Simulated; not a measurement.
# Na2O2Pt, PBEsol with spin-orbit coupling: a self-consistent calculation at fixed positions

Program: an electronic-structure code (development build), plane waves with its own PAW datasets. The cell is strained, with displaced atoms. It was generated, and needn't be a real material.

## Input

Lengths are in Å, energies in eV and positions fractional. Keys for the starting density, mixing and convergence are left out.

```yaml
crystal:
  lattice:
    - [0.000448, 3.048513, 0.001729]
    - [4.479925, 0.000659, -0.000801]
    - [2.241024, 1.521928, -4.684603]
  atoms:
    - { symbol: Na, position: [0.32389, 0.313208, 0.368765] }
    - { symbol: Na, position: [0.69819, 0.659707, 0.630614] }
    - { symbol: O, position: [0.341452, 0.81596, 0.297943] }
    - { symbol: O, position: [0.642161, 0.144192, 0.728366] }
    - { symbol: Pt, position: [0.027312, 0.010786, 0.006133] }
kpoints:
  mp_grid: { grid: [6, 5, 4], shift: [0.0, 0.0, 0.0] }
magnetization:
  noncollinear: true
  spin_orbit: true
scf:
  occupations: { method: fermi_dirac }
hamiltonian:
  pseudopotentials: { kind: paw_fr }
  xc: pbesol
basis:
  ecutwfc: 420
```

## Result

- Free energy: -16491.2108 eV per cell, -3298.2422 eV per atom (its zero depends on the PAW datasets)
- Energy extrapolated to zero smearing: -16491.2108 eV per cell
- Valence electrons: 48
- k-points at the start of the run: 62
- Spin: spinor wavefunctions, with every site's spin moment under 0.01 μB

Electrons near each atom are the smooth valence density's integral over a sphere (radii in Å: Na 1.40, O 0.95, Pt 1.40). The spheres may overlap, only waves up to 11 Å⁻¹ are summed, and the values aren't ionic charges.

| Atom | Electrons |
|---|---|
| Na 1 | 8.61 |
| Na 2 | 8.69 |
| O 3 | 5.70 |
| O 4 | 5.72 |
| Pt 5 | 17.36 |

Long-wave Fourier components of the smooth valence density, as the integral over the cell of the density times exp(-iG·r), in electrons:

| h k l | d, Å | Re | Im |
|---|---|---|---|
| 0 0 1 | 4.685 | 1.50 | -0.39 |
| 0 1 1 | 4.042 | 15.8 | -1.57 |
| 0 1 0 | 4.041 | 11.7 | -0.83 |
| 1 0 0 | 2.900 | 0.24 | -1.70 |
| 1 0 1 | 2.898 | -0.93 | -1.63 |
| 0 1 2 | 2.563 | 13.7 | -0.04 |
| 0 1 -1 | 2.562 | 13.7 | -0.85 |
| 1 1 1 | 2.521 | 13.3 | -3.00 |
| 1 -1 0 | 2.520 | 13.3 | -2.22 |
| 0 0 2 | 2.342 | 0.92 | 0.44 |
| 0 2 1 | 2.240 | 24.8 | 1.76 |
| 1 1 0 | 2.220 | 2.81 | -1.43 |
| 1 -1 -1 | 2.220 | 0.16 | 0.86 |
| 1 1 2 | 2.219 | -0.75 | -2.52 |

This state isn't known to be the ground state.
